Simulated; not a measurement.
# ClAu2, PBE: a self-consistent calculation at fixed positions

Program: an electronic-structure code (development build), plane waves with its own PAW datasets. The cell is a known structure type with other elements put in, then strained and with its atoms displaced. It was generated, and needn't be a real material.

## Input

Lengths are in Å, energies in eV and positions fractional. Keys for the starting density, mixing and convergence are left out.

```yaml
crystal:
  lattice:
    - [0.064596, 3.730534, 0.020849]
    - [3.684819, 0.064596, -0.026053]
    - [1.906289, 1.872293, -4.501424]
  atoms:
    - { symbol: Cl, position: [0.986237, 0.005616, 0.008572] }
    - { symbol: Au, position: [0.339486, 0.36509, 0.287018] }
    - { symbol: Au, position: [0.701311, 0.70917, 0.640743] }
kpoints:
  mp_grid: { grid: [5, 5, 4], shift: [0.0, 0.5, 0.5] }
magnetization:
  spin_polarized: false
scf:
  occupations: { method: fermi_dirac }
  lower_state_search: "off"
hamiltonian:
  pseudopotentials: { kind: paw }
  xc: pbe
basis:
  ecutwfc: 420
```

## Result

- Free energy: -27377.0292 eV per cell, -9125.6764 eV per atom (its zero depends on the PAW datasets)
- Energy extrapolated to zero smearing: -27377.0153 eV per cell
- Valence electrons: 45
- k-points at the start of the run: 50
- Spin: not polarised

Electrons near each atom are the smooth valence density's integral over a sphere (radii in Å: Cl 1.28, Au 1.40). The spheres may overlap, only waves up to 11 Å⁻¹ are summed, and the values aren't ionic charges.

| Atom | Electrons |
|---|---|
| Cl 1 | 6.10 |
| Au 2 | 17.61 |
| Au 3 | 17.59 |

Long-wave Fourier components of the smooth valence density, as its integral over the cell times exp(-iG·r), in electrons:

| h k l | d, Å | Re | Im |
|---|---|---|---|
| 0 0 1 | 4.498 | -7.99 | -3.28 |
| 1 0 0 | 3.459 | -6.80 | 1.75 |
| 1 0 1 | 3.430 | -12.1 | -1.47 |
| 0 1 1 | 3.426 | -11.1 | -0.26 |
| 0 1 0 | 3.391 | -7.77 | 2.65 |
| 1 1 1 | 2.667 | 23.2 | -2.76 |
| 1 -1 0 | 2.576 | 22.6 | 2.44 |
| 1 0 -1 | 2.350 | 19.1 | -5.97 |
| 0 1 2 | 2.342 | 19.5 | 3.57 |
| 1 0 2 | 2.324 | 18.6 | 5.52 |
| 0 1 -1 | 2.309 | 17.9 | -7.79 |
| 1 1 2 | 2.296 | -2.58 | -0.55 |
| 1 1 0 | 2.292 | -7.79 | 3.83 |
| 1 -1 -1 | 2.253 | -6.37 | 1.37 |

This state isn't known to be the ground state.
